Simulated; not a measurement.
# Li2Be2B2O6Si4Ir4Nd2, PBE: a self-consistent calculation at fixed positions

Program: an electronic-structure code (development build), plane waves with its own PAW datasets. The cell is a stack of two films. It was generated, and needn't be a real material.

## Input

Lengths are in Å, energies in eV and positions fractional. Keys for the starting density, mixing and convergence are left out.

```yaml
crystal:
  lattice:
    - [5.219787, 0.050419, -0.012032]
    - [2.582713, 5.357662, -0.10524]
    - [-0.024147, -0.198189, 10.973937]
  atoms:
    - { symbol: Li, position: [0.311874, 0.072005, 0.263148] }
    - { symbol: Li, position: [0.863128, 0.701351, 0.092244] }
    - { symbol: Be, position: [0.768065, 0.204393, 0.129834] }
    - { symbol: Be, position: [0.42848, 0.555145, 0.232649] }
    - { symbol: B, position: [0.314127, 0.10239, 0.025061] }
    - { symbol: B, position: [0.85594, 0.661513, 0.329043] }
    - { symbol: O, position: [0.605184, 0.041654, 0.063015] }
    - { symbol: O, position: [0.559287, 0.720832, 0.312452] }
    - { symbol: O, position: [0.115132, 0.107001, 0.114224] }
    - { symbol: O, position: [0.05851, 0.62, 0.255553] }
    - { symbol: O, position: [0.553107, 0.516818, 0.094152] }
    - { symbol: O, position: [0.617827, 0.247439, 0.275485] }
    - { symbol: Si, position: [0.314885, 0.938545, 0.584139] }
    - { symbol: Si, position: [0.856327, 0.922514, 0.890182] }
    - { symbol: Si, position: [0.573948, 0.429117, 0.595651] }
    - { symbol: Si, position: [0.063149, 0.425083, 0.874579] }
    - { symbol: Ir, position: [0.485728, 0.150062, 0.437965], spin: 1.0 }
    - { symbol: Ir, position: [0.945163, 0.179734, 0.737997], spin: 1.0 }
    - { symbol: Ir, position: [0.955714, 0.1686, 0.445097], spin: -1.0 }
    - { symbol: Ir, position: [0.49622, 0.163305, 0.729998], spin: -1.0 }
    - { symbol: Nd, position: [0.989608, 0.68006, 0.606552], spin: -3.0 }
    - { symbol: Nd, position: [0.486317, 0.667831, 0.872607], spin: -3.0 }
kpoints:
  mp_grid: { grid: [4, 4, 2], shift: [0.5, 0.0, 0.0] }
magnetization:
  spin_polarized: true
scf:
  occupations: { method: cold, width: 0.0137 }
hamiltonian:
  pseudopotentials: { kind: paw }
  xc: pbe
basis:
  ecutwfc: 420
```

## Result

- Free energy: -69265.9137 eV per cell, -3148.4506 eV per atom (its zero depends on the PAW datasets)
- Energy extrapolated to zero smearing: -69265.9138 eV per cell
- Valence electrons: 164
- k-points at the start of the run: 16
- Spin: collinear
- Total spin moment of the cell: about -6.4 μB

Electrons near each atom are the smooth valence density's integral over a sphere (radii in Å: Li 1.40, Be 1.31, B 1.15, O 0.95, Si 1.40, Ir 1.40, Nd 1.40). The spheres may overlap, only waves up to 11 Å⁻¹ are summed, and the values aren't ionic charges. The spin moments are the program's own, from other spheres that don't overlap.

| Atom | Electrons | Spin moment, μB |
|---|---|---|
| Li 1 | 3.68 | 0.00 |
| Li 2 | 3.18 | 0.00 |
| Be 3 | 3.58 | 0.00 |
| Be 4 | 3.68 | 0.00 |
| B 5 | 3.80 | 0.00 |
| B 6 | 4.49 | -0.01 |
| O 7 | 5.82 | -0.01 |
| O 8 | 5.81 | -0.01 |
| O 9 | 5.84 | 0.00 |
| O 10 | 5.93 | -0.01 |
| O 11 | 5.70 | 0.01 |
| O 12 | 5.70 | 0.01 |
| Si 13 | 3.84 | 0.00 |
| Si 14 | 3.39 | 0.00 |
| Si 15 | 3.79 | 0.00 |
| Si 16 | 3.57 | -0.01 |
| Ir 17 | 16.05 | 0.10 |
| Ir 18 | 16.39 | 0.04 |
| Ir 19 | 16.00 | 0.13 |
| Ir 20 | 16.27 | 0.06 |
| Nd 21 | 11.61 | -3.12 |
| Nd 22 | 11.63 | -3.12 |

Long-wave Fourier components of the smooth valence density, as its integral over the cell times exp(-iG·r), in electrons:

| h k l | d, Å | Re | Im |
|---|---|---|---|
| 0 0 1 | 10.968 | -19.2 | 10.1 |
| 0 0 2 | 5.484 | -11.7 | 3.44 |
| 0 1 0 | 5.330 | 19.3 | -29.8 |
| 0 1 -1 | 4.864 | -15.9 | 13.6 |
| 0 1 1 | 4.726 | -3.77 | 21.3 |
| 1 1 0 | 4.696 | 1.58 | 1.69 |
| 1 0 0 | 4.680 | -9.67 | 11.3 |
| 1 1 -1 | 4.349 | 4.65 | -14.3 |
| 1 0 1 | 4.323 | -10.5 | 3.55 |
| 1 1 1 | 4.286 | 3.02 | -6.41 |
| 1 0 -1 | 4.286 | -11.1 | -6.72 |
| 0 1 -2 | 3.894 | 1.63 | 1.98 |
| 0 1 2 | 3.754 | 8.08 | 5.69 |
| 0 0 3 | 3.656 | -0.32 | -27.1 |

This state isn't known to be the ground state. An open f shell has many self-consistent states, and a run often ends in a higher one.
